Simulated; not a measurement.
# Nb2S2C, LC-ωPBE: a self-consistent calculation at fixed positions

Program: an electronic-structure code (development build), plane waves with its own PAW datasets. The cell matches entry 1532143 of the Crystallography Open Database, at 0.996 times its volume per atom.

## Input

Lengths are in Å, energies in eV and positions fractional. Keys for the starting density, mixing and convergence are left out.

```yaml
crystal:
  lattice:
    - [1.634978, 2.831858, 0.0]
    - [-1.634978, 2.831858, 0.0]
    - [0.0, -1.887905, 8.477845]
  atoms:
    - { symbol: Nb, position: [0.374, 0.374, 0.122] }
    - { symbol: Nb, position: [0.626, 0.626, 0.878] }
    - { symbol: S, position: [0.23, 0.23, 0.69] }
    - { symbol: S, position: [0.77, 0.77, 0.31] }
    - { symbol: C, position: [0.0, 0.0, 0.0] }
kpoints:
  mp_grid: { grid: [4, 4, 1], shift: [0, 0, 0] }
magnetization:
  spin_polarized: false
scf:
  occupations: { method: fermi_dirac }
hamiltonian:
  pseudopotentials: { kind: paw }
  xc: lc_wpbe
basis:
  ecutwfc: 420
```

## Result

The hybrid ran on the mesh above. Its free energy and density were then corrected to a 6×6×2 mesh, by adding the change that a PBE run showed between the two meshes.

- Free energy: -11162.9878 eV per cell, -2232.5976 eV per atom (its zero depends on the PAW datasets)
- Valence electrons: 42
- k-points at the start of the run: 7
- Spin: not polarised

Electrons near each atom are the smooth valence density's integral over a sphere (radii in Å: Nb 1.40, S 1.32, C 1.06). The spheres may overlap, only waves up to 11 Å⁻¹ are summed, and the values aren't ionic charges.

| Atom | Electrons |
|---|---|
| Nb 1 | 11.79 |
| Nb 2 | 11.79 |
| S 3 | 5.47 |
| S 4 | 5.47 |
| C 5 | 4.27 |

Long-wave Fourier components of the smooth valence density, as its integral over the cell times exp(-iG·r), in electrons:

| h k l | d, Å | Re | Im |
|---|---|---|---|
| 0 0 1 | 8.478 | 16.7 | 0.00 |
| 0 0 2 | 4.239 | -1.94 | 0.00 |
| 0 0 3 | 2.826 | -1.83 | 0.00 |
| 0 1 0 | 2.814 | -5.91 | 0.00 |
| 1 0 0 | 2.814 | -5.91 | 0.00 |
| 1 1 -1 | 2.814 | -5.91 | 0.00 |
| 0 1 -1 | 2.764 | -2.34 | 0.00 |
| 1 0 -1 | 2.764 | -2.34 | 0.00 |
| 1 1 0 | 2.764 | -2.37 | 0.00 |
| 0 1 1 | 2.587 | -5.66 | 0.00 |
| 1 0 1 | 2.587 | -5.66 | 0.00 |
| 1 1 -2 | 2.587 | -5.62 | 0.00 |
| 0 1 -2 | 2.474 | 11.0 | 0.00 |
| 1 0 -2 | 2.474 | 11.0 | 0.00 |

This state isn't known to be the ground state.
